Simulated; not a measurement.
# Al2N2, ωPBEh: a self-consistent calculation at fixed positions

Program: an electronic-structure code (development build), plane waves with its own PAW datasets. The cell is strained, with displaced atoms. It was generated, and needn't be a real material.

## Input

Lengths are in Å, energies in eV and positions fractional. Keys for the starting density, mixing and convergence are left out.

```yaml
crystal:
  lattice:
    - [1.559866, 2.716432, 0.001491]
    - [-1.550202, 2.710853, 0.004135]
    - [-0.004317, 0.005304, 5.114775]
  atoms:
    - { symbol: Al, position: [0.335695, 0.336091, 0.99201] }
    - { symbol: Al, position: [0.693505, 0.668065, 0.49675] }
    - { symbol: "N", position: [0.335184, 0.326491, 0.374676] }
    - { symbol: "N", position: [0.648942, 0.690663, 0.879661] }
kpoints:
  mp_grid: { grid: [5, 5, 2], shift: [0, 0, 0] }
magnetization:
  spin_polarized: false
scf:
  occupations: { method: fermi_dirac }
hamiltonian:
  pseudopotentials: { kind: paw }
  xc: wpbeh
basis:
  ecutwfc: 420
```

## Result

The hybrid ran on the mesh above. Its free energy and density were then corrected to a 7×7×4 mesh, by adding the change that a PBE run showed between the two meshes.

- Free energy: -1850.7682 eV per cell, -462.6921 eV per atom (its zero depends on the PAW datasets)
- Valence electrons: 16
- k-points at the start of the run: 26
- Spin: not polarised

Electrons near each atom are the smooth valence density's integral over a sphere (radii in Å: Al 1.40, N 1.02). The spheres may overlap, only waves up to 11 Å⁻¹ are summed, and the values aren't ionic charges.

| Atom | Electrons |
|---|---|
| Al 1 | 3.33 |
| Al 2 | 3.27 |
| N 3 | 5.16 |
| N 4 | 5.18 |

Long-wave Fourier components of the smooth valence density, as its integral over the cell times exp(-iG·r), in electrons:

| h k l | d, Å | Re | Im |
|---|---|---|---|
| 0 0 1 | 5.115 | 0.09 | -0.07 |
| 1 1 0 | 2.714 | -3.87 | 0.04 |
| 1 0 0 | 2.703 | -3.91 | -0.17 |
| 0 1 0 | 2.694 | -3.00 | 0.16 |
| 0 0 2 | 2.557 | 0.56 | 6.29 |
| 1 1 1 | 2.399 | 3.36 | -3.28 |
| 1 1 -1 | 2.395 | -3.40 | -3.32 |
| 1 0 -1 | 2.390 | 3.07 | 3.37 |
| 1 0 1 | 2.389 | -3.54 | 3.07 |
| 0 1 1 | 2.386 | -3.42 | 3.75 |
| 0 1 -1 | 2.381 | 3.76 | 3.31 |
| 1 1 2 | 1.863 | 0.00 | -2.01 |
| 1 1 -2 | 1.859 | 0.00 | 1.79 |
| 1 0 -2 | 1.858 | -0.11 | 2.02 |

This state isn't known to be the ground state.
